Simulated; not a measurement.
# Hf2Ge2Te2, r2SCAN: a self-consistent calculation at fixed positions

Program: an electronic-structure code (development build), plane waves with its own PAW datasets. The cell is a known structure type with other elements put in, then strained and with its atoms displaced. It was generated, and needn't be a real material.

## Input

Lengths are in Å, energies in eV and positions fractional. Keys for the starting density, mixing and convergence are left out.

```yaml
crystal:
  lattice:
    - [3.786968, -0.033898, -0.005392]
    - [-0.033898, 3.625117, 0.077277]
    - [-0.014295, 0.20488, 9.851387]
  atoms:
    - { symbol: Hf, position: [0.978563, 0.449775, 0.229627] }
    - { symbol: Hf, position: [0.546403, 0.922001, 0.754532] }
    - { symbol: Ge, position: [0.94181, 0.896842, 0.989152] }
    - { symbol: Ge, position: [0.482891, 0.49971, 0.970543] }
    - { symbol: Te, position: [0.911889, 0.4366, 0.634107] }
    - { symbol: Te, position: [0.528088, 0.996786, 0.339946] }
kpoints:
  mp_grid: { grid: [5, 5, 2], shift: [0.0, 0.5, 0.5] }
magnetization:
  spin_polarized: false
scf:
  occupations: { method: fermi_dirac }
  lower_state_search: "off"
hamiltonian:
  pseudopotentials: { kind: paw }
  xc: r2scan
basis:
  ecutwfc: 500
```

## Result

- Free energy: -54063.1995 eV per cell, -9010.5333 eV per atom (its zero depends on the PAW datasets)
- Energy extrapolated to zero smearing: -54063.1737 eV per cell
- Valence electrons: 112
- k-points at the start of the run: 25
- Spin: not polarised

Electrons near each atom are the smooth valence density's integral over a sphere (radii in Å: Hf 1.40, Ge 1.40, Te 1.40). The spheres may overlap, only waves up to 11 Å⁻¹ are summed, and the values aren't ionic charges.

| Atom | Electrons |
|---|---|
| Hf 1 | 23.98 |
| Hf 2 | 24.17 |
| Ge 3 | 13.24 |
| Ge 4 | 13.26 |
| Te 5 | 14.44 |
| Te 6 | 14.40 |

Long-wave Fourier components of the smooth valence density, as its integral over the cell times exp(-iG·r), in electrons:

| h k l | d, Å | Re | Im |
|---|---|---|---|
| 0 0 1 | 9.845 | 12.4 | 2.12 |
| 0 0 2 | 4.922 | -27.0 | 0.51 |
| 1 0 0 | 3.787 | -1.54 | 19.1 |
| 0 1 0 | 3.622 | -2.59 | 5.53 |
| 1 0 -1 | 3.537 | 6.66 | 20.9 |
| 1 0 1 | 3.531 | -4.69 | -24.2 |
| 0 1 1 | 3.447 | -14.8 | 25.2 |
| 0 1 -1 | 3.354 | 8.83 | -8.36 |
| 0 0 3 | 3.282 | 28.3 | 10.7 |
| 1 0 -2 | 3.005 | -0.65 | 17.9 |
| 1 0 2 | 2.998 | 6.68 | -30.2 |
| 0 1 2 | 2.978 | -10.1 | 22.9 |
| 0 1 -2 | 2.861 | 2.54 | -15.9 |
| 1 -1 0 | 2.642 | -25.6 | 12.8 |

This state isn't known to be the ground state.
